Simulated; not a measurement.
# NH2, r2SCAN: a self-consistent calculation at fixed positions

Program: an electronic-structure code (development build), plane waves with its own PAW datasets. The system is an isolated atom, molecule or cluster in a periodic box.

## Input

Lengths are in Å, energies in eV and positions fractional. Keys for the starting density, mixing and convergence are left out.

```yaml
crystal:
  lattice:
    - [9.717701, 0.0, 0.0]
    - [0.0, 9.749423, 0.0]
    - [0.0, 0.0, 10.470037]
  atoms:
    - { symbol: "N", position: [0.54375456, 0.477697295, 0.482785486], spin: 1.0 }
    - { symbol: H, position: [0.518971524, 0.522302705, 0.570219821] }
    - { symbol: H, position: [0.45624544, 0.493232873, 0.429780179] }
kpoints:
  mp_grid: { grid: [1, 1, 1], shift: [0.0, 0.0, 0.0] }
magnetization:
  spin_polarized: true
scf:
  occupations: { method: fermi_dirac }
hamiltonian:
  pseudopotentials: { kind: paw }
  xc: r2scan
basis:
  ecutwfc: 500
```

## Result

- Free energy: -415.2277 eV per cell, -138.4092 eV per atom (its zero depends on the PAW datasets)
- Energy extrapolated to zero smearing: -415.2277 eV per cell
- Valence electrons: 7
- k-points at the start of the run: 1
- Spin: collinear
- Total spin moment of the cell: about 1.0 μB

Electrons near each atom are the smooth valence density's integral over a sphere (radii in Å: N 1.02, H 0.66). The spheres may overlap, only waves up to 11 Å⁻¹ are summed, and the values aren't ionic charges. The spin moments are the program's own, from other spheres that don't overlap.

| Atom | Electrons | Spin moment, μB |
|---|---|---|
| N 1 | 4.95 | 0.25 |
| H 2 | 0.93 | -0.01 |
| H 3 | 0.96 | -0.01 |

Long-wave Fourier components of the smooth valence density, as its integral over the cell times exp(-iG·r), in electrons:

| h k l | d, Å | Re | Im |
|---|---|---|---|
| 0 0 1 | 10.470 | -6.57 | -0.57 |
| 0 1 0 | 9.749 | -6.63 | -0.67 |
| 1 0 0 | 9.718 | -6.43 | 1.33 |
| 0 1 1 | 7.135 | 6.08 | 1.19 |
| 0 1 -1 | 7.135 | 6.37 | 0.10 |
| 1 0 1 | 7.123 | 6.09 | -0.76 |
| 1 0 -1 | 7.123 | 5.99 | -1.79 |
| 1 1 0 | 6.883 | 6.31 | -0.65 |
| 1 -1 0 | 6.883 | 5.90 | -1.86 |
| 1 1 1 | 5.751 | -5.84 | 0.10 |
| 1 1 -1 | 5.751 | -6.01 | 1.13 |
| 1 -1 1 | 5.751 | -5.71 | 1.32 |
| 1 -1 -1 | 5.751 | -5.36 | 2.24 |
| 0 0 2 | 5.235 | 5.43 | 1.01 |

This state isn't known to be the ground state.
